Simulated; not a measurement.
# Ir2In6Ni, PBE: a self-consistent calculation at fixed positions

Program: an electronic-structure code (development build), plane waves with its own PAW datasets. The cell is a crystal's, with a point defect. It was generated, and needn't be a real material.

## Input

Lengths are in Å, energies in eV and positions fractional. Keys for the starting density, mixing and convergence are left out.

```yaml
crystal:
  lattice:
    - [4.552937, -0.023414, -4.578823]
    - [0.013228, 4.526917, 0.036642]
    - [4.469858, 0.04987, 4.495744]
  atoms:
    - { symbol: Ir, position: [0.013844, 0.008318, 0.994942] }
    - { symbol: Ir, position: [0.492968, 0.003621, 0.508318] }
    - { symbol: In, position: [0.237159, 0.495771, 0.735518] }
    - { symbol: In, position: [0.743345, 0.51058, 0.241038] }
    - { symbol: In, position: [0.997874, 0.004323, 0.502503] }
    - { symbol: In, position: [0.497439, 0.984751, 0.003804] }
    - { symbol: In, position: [0.262889, 0.522427, 0.247151] }
    - { symbol: In, position: [0.739495, 0.510737, 0.751824] }
    - { symbol: Ni, position: [0.010377, 0.507648, 0.464132] }
kpoints:
  mp_grid: { grid: [3, 4, 3], shift: [0.0, 0.5, 0.0] }
magnetization:
  spin_polarized: false
scf:
  occupations: { method: fermi_dirac }
  lower_state_search: "off"
hamiltonian:
  pseudopotentials: { kind: paw }
  xc: pbe
basis:
  ecutwfc: 420
```

## Result

- Free energy: -63292.1541 eV per cell, -7032.4616 eV per atom (its zero depends on the PAW datasets)
- Energy extrapolated to zero smearing: -63292.0676 eV per cell
- Valence electrons: 130
- k-points at the start of the run: 18
- Spin: not polarised

Electrons near each atom are the smooth valence density's integral over a sphere (radii in Å: Ir 1.40, In 1.40, Ni 1.38). The spheres may overlap, only waves up to 11 Å⁻¹ are summed, and the values aren't ionic charges.

| Atom | Electrons |
|---|---|
| Ir 1 | 15.63 |
| Ir 2 | 15.66 |
| In 3 | 11.56 |
| In 4 | 11.58 |
| In 5 | 11.70 |
| In 6 | 11.38 |
| In 7 | 11.67 |
| In 8 | 11.43 |
| Ni 9 | 18.86 |

Long-wave Fourier components of the smooth valence density, as its integral over the cell times exp(-iG·r), in electrons:

| h k l | d, Å | Re | Im |
|---|---|---|---|
| 1 0 0 | 6.457 | 15.6 | -3.07 |
| 0 0 1 | 6.339 | -16.5 | -2.62 |
| 1 0 -1 | 4.536 | -8.50 | 3.60 |
| 0 1 0 | 4.526 | -8.85 | 2.90 |
| 1 0 1 | 4.511 | -8.91 | -0.53 |
| 1 -1 0 | 3.719 | -13.8 | 0.21 |
| 0 1 1 | 3.711 | 16.3 | 4.35 |
| 1 1 0 | 3.694 | -14.2 | -1.60 |
| 0 1 -1 | 3.657 | 12.8 | -4.09 |
| 1 -1 -1 | 3.231 | 19.1 | -4.24 |
| 2 0 0 | 3.228 | 19.5 | -4.05 |
| 1 1 1 | 3.205 | 19.3 | -3.91 |
| 1 -1 1 | 3.185 | 19.2 | 2.78 |
| 1 1 -1 | 3.178 | 18.6 | -5.52 |

This state isn't known to be the ground state.
